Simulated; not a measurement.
# Sb2Cu2K3, a composed functional: a self-consistent calculation at fixed positions

Program: an electronic-structure code (development build), plane waves with its own PAW datasets. The cell is a crystal's, with a point defect. It was generated, and needn't be a real material.

## Input

Lengths are in Å, energies in eV and positions fractional. Keys for the starting density, mixing and convergence are left out.

```yaml
crystal:
  lattice:
    - [2.948249, 5.163628, -0.018885]
    - [-2.992376, 5.189104, -0.060963]
    - [0.063579, -3.504452, 6.928796]
  atoms:
    - { symbol: Sb, position: [0.745084, 0.749298, 0.237678] }
    - { symbol: Sb, position: [0.268496, 0.223146, 0.763438] }
    - { symbol: Cu, position: [0.543815, 0.504762, 0.016206] }
    - { symbol: Cu, position: [0.493901, 0.969282, 0.971583] }
    - { symbol: K, position: [0.477553, 0.526646, 0.504954] }
    - { symbol: K, position: [0.036482, 0.126483, 0.284784] }
    - { symbol: K, position: [0.831758, 0.947273, 0.707606] }
kpoints:
  mp_grid: { grid: [4, 4, 3], shift: [0.5, 0.5, 0.0] }
magnetization:
  spin_polarized: false
scf:
  occupations: { method: fermi_dirac }
  lower_state_search: "off"
hamiltonian:
  pseudopotentials: { kind: paw }
  xc: { exchange: b88, correlation: none }
basis:
  ecutwfc: 420
```

## Result

- Free energy: -30617.4533 eV per cell, -4373.9219 eV per atom (its zero depends on the PAW datasets)
- Energy extrapolated to zero smearing: -30617.4022 eV per cell
- Valence electrons: 95
- k-points at the start of the run: 24
- Spin: not polarised

Electrons near each atom are the smooth valence density's integral over a sphere (radii in Å: Sb 1.40, Cu 1.40, K 1.40). The spheres may overlap, only waves up to 11 Å⁻¹ are summed, and the values aren't ionic charges.

| Atom | Electrons |
|---|---|
| Sb 1 | 13.46 |
| Sb 2 | 13.35 |
| Cu 3 | 18.71 |
| Cu 4 | 18.72 |
| K 5 | 7.82 |
| K 6 | 7.88 |
| K 7 | 7.90 |

Long-wave Fourier components of the smooth valence density, as its integral over the cell times exp(-iG·r), in electrons:

| h k l | d, Å | Re | Im |
|---|---|---|---|
| 0 0 1 | 6.901 | 26.3 | 1.50 |
| 1 1 -1 | 5.040 | 1.83 | -2.69 |
| 0 1 0 | 4.993 | 6.30 | 2.42 |
| 1 0 0 | 4.988 | -32.0 | 7.56 |
| 0 1 -1 | 4.663 | -12.6 | -5.09 |
| 1 1 0 | 4.601 | -12.6 | -9.27 |
| 1 0 -1 | 4.591 | -45.4 | 9.32 |
| 1 1 -2 | 3.688 | 17.6 | 0.47 |
| 1 0 1 | 3.653 | -12.0 | -1.72 |
| 0 1 1 | 3.622 | 16.9 | 10.0 |
| 0 0 2 | 3.450 | 5.49 | 1.58 |
| 0 1 -2 | 3.264 | -20.2 | -2.03 |
| 1 0 -2 | 3.216 | -45.8 | 0.98 |
| 1 1 1 | 3.209 | -16.9 | -13.9 |

This state isn't known to be the ground state.
